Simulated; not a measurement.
# SbIn, PBE with spin-orbit coupling: a self-consistent calculation at fixed positions

Program: an electronic-structure code (development build), plane waves with its own PAW datasets. The cell matches entry 1538889 of the Crystallography Open Database, at 0.988 times its volume per atom.

## Input

Lengths are in Å, energies in eV and positions fractional. Keys for the starting density, mixing and convergence are left out.

```yaml
crystal:
  lattice:
    - [0.0, 3.22220747, 3.22220747]
    - [3.22220747, 0.0, 3.22220747]
    - [3.22220747, 3.22220747, 0.0]
  atoms:
    - { symbol: Sb, position: [0.25, 0.25, 0.25] }
    - { symbol: In, position: [0.0, 0.0, 0.0] }
kpoints:
  mp_grid: { grid: [5, 5, 5], shift: [0.0, 0.0, 0.0] }
magnetization:
  noncollinear: true
  spin_orbit: true
scf:
  occupations: { method: methfessel_paxton, width: 0.0183 }
hamiltonian:
  pseudopotentials: { kind: paw_fr }
  xc: pbe
basis:
  ecutwfc: 420
```

## Result

- Free energy: -12086.8040 eV per cell, -6043.4020 eV per atom (its zero depends on the PAW datasets)
- Energy extrapolated to zero smearing: -12086.8040 eV per cell
- Valence electrons: 28
- k-points at the start of the run: 10
- Spin: spinor wavefunctions, with every site's spin moment under 0.01 μB

Electrons near each atom are the smooth valence density's integral over a sphere (radii in Å: Sb 1.40, In 1.40). The spheres may overlap, only waves up to 11 Å⁻¹ are summed, and the values aren't ionic charges.

| Atom | Electrons |
|---|---|
| Sb 1 | 13.22 |
| In 2 | 11.53 |

Long-wave Fourier components of the smooth valence density, as its integral over the cell times exp(-iG·r), in electrons:

| h k l | d, Å | Re | Im |
|---|---|---|---|
| 0 0 1 | 3.721 | 8.89 | -10.4 |
| 0 1 0 | 3.721 | 8.89 | -10.4 |
| 1 0 0 | 3.721 | 8.89 | -10.4 |
| 1 1 1 | 3.721 | 8.89 | 10.4 |
| 0 1 1 | 3.222 | -1.41 | 0.00 |
| 1 0 1 | 3.222 | -1.41 | 0.00 |
| 1 1 0 | 3.222 | -1.41 | 0.00 |
| 0 1 -1 | 2.278 | 12.4 | 0.00 |
| 1 0 -1 | 2.278 | 12.4 | 0.00 |
| 1 1 2 | 2.278 | 12.4 | 0.00 |
| 1 2 1 | 2.278 | 12.4 | 0.00 |
| 1 -1 0 | 2.278 | 12.4 | 0.00 |
| 2 1 1 | 2.278 | 12.4 | 0.00 |
| 1 1 -1 | 1.943 | 4.49 | -5.58 |

This state isn't known to be the ground state.
